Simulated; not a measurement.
# NiBaTb2O5, PBE: a self-consistent calculation at fixed positions

Program: an electronic-structure code (development build), plane waves with its own PAW datasets. The cell is strained, with displaced atoms. It was generated, and needn't be a real material.

## Input

Lengths are in Å, energies in eV and positions fractional. Keys for the starting density, mixing and convergence are left out.

```yaml
crystal:
  lattice:
    - [0.008306, 5.918342, -0.016496]
    - [3.965616, 0.005418, -0.00247]
    - [1.990685, 2.978101, -5.887231]
  atoms:
    - { symbol: Ni, position: [0.480843, 0.491565, 0.008767], spin: 2.0 }
    - { symbol: Ba, position: [0.987587, 0.996514, 0.006371] }
    - { symbol: Tb, position: [0.685784, 0.192989, 0.613145], spin: 6.0 }
    - { symbol: Tb, position: [0.306781, 0.790636, 0.398639], spin: 6.0 }
    - { symbol: O, position: [0.096453, 0.326233, 0.334964] }
    - { symbol: O, position: [0.567457, 0.320102, 0.348658] }
    - { symbol: O, position: [0.91961, 0.677363, 0.644762] }
    - { symbol: O, position: [0.452143, 0.684073, 0.654011] }
    - { symbol: O, position: [0.494864, 0.023009, 0.001347] }
kpoints:
  mp_grid: { grid: [4, 5, 3], shift: [0.0, 0.0, 0.5] }
magnetization:
  spin_polarized: true
scf:
  occupations: { method: fermi_dirac }
hamiltonian:
  pseudopotentials: { kind: paw }
  xc: pbe
basis:
  ecutwfc: 420
```

## Result

- Free energy: -34523.8679 eV per cell, -3835.9853 eV per atom (its zero depends on the PAW datasets)
- Energy extrapolated to zero smearing: -34523.7130 eV per cell
- Valence electrons: 96
- k-points at the start of the run: 31
- Spin: collinear
- Total spin moment of the cell: about 14.0 μB

Electrons near each atom are the smooth valence density's integral over a sphere (radii in Å: Ni 1.38, Ba 1.40, Tb 1.40, O 0.95). The spheres may overlap, only waves up to 11 Å⁻¹ are summed, and the values aren't ionic charges. The spin moments are the program's own, from other spheres that don't overlap.

| Atom | Electrons | Spin moment, μB |
|---|---|---|
| Ni 1 | 17.54 | 1.15 |
| Ba 2 | 7.31 | -0.01 |
| Tb 3 | 16.89 | 5.94 |
| Tb 4 | 16.89 | 5.93 |
| O 5 | 5.59 | 0.14 |
| O 6 | 5.63 | 0.11 |
| O 7 | 5.63 | 0.12 |
| O 8 | 5.64 | 0.12 |
| O 9 | 5.72 | 0.08 |

Long-wave Fourier components of the smooth valence density, as its integral over the cell times exp(-iG·r), in electrons:

| h k l | d, Å | Re | Im |
|---|---|---|---|
| 0 0 1 | 5.878 | -8.89 | -0.68 |
| 1 0 1 | 5.298 | -25.2 | -1.60 |
| 1 0 0 | 5.274 | -27.5 | -1.70 |
| 0 1 1 | 3.759 | -5.61 | -0.85 |
| 0 1 0 | 3.756 | -5.83 | -0.88 |
| 1 1 1 | 3.299 | -9.35 | 1.41 |
| 1 -1 0 | 3.290 | -9.81 | 0.95 |
| 1 0 2 | 3.276 | 6.86 | -1.13 |
| 1 0 -1 | 3.259 | 8.51 | -0.99 |
| 2 0 1 | 2.959 | 25.9 | 4.81 |
| 0 0 2 | 2.939 | 19.7 | -2.54 |
| 1 1 2 | 2.882 | 28.8 | 2.69 |
| 1 -1 1 | 2.873 | 29.7 | -1.12 |
| 1 1 0 | 2.872 | 27.8 | 4.39 |

This state isn't known to be the ground state. An open f shell has many self-consistent states, and a run often ends in a higher one.
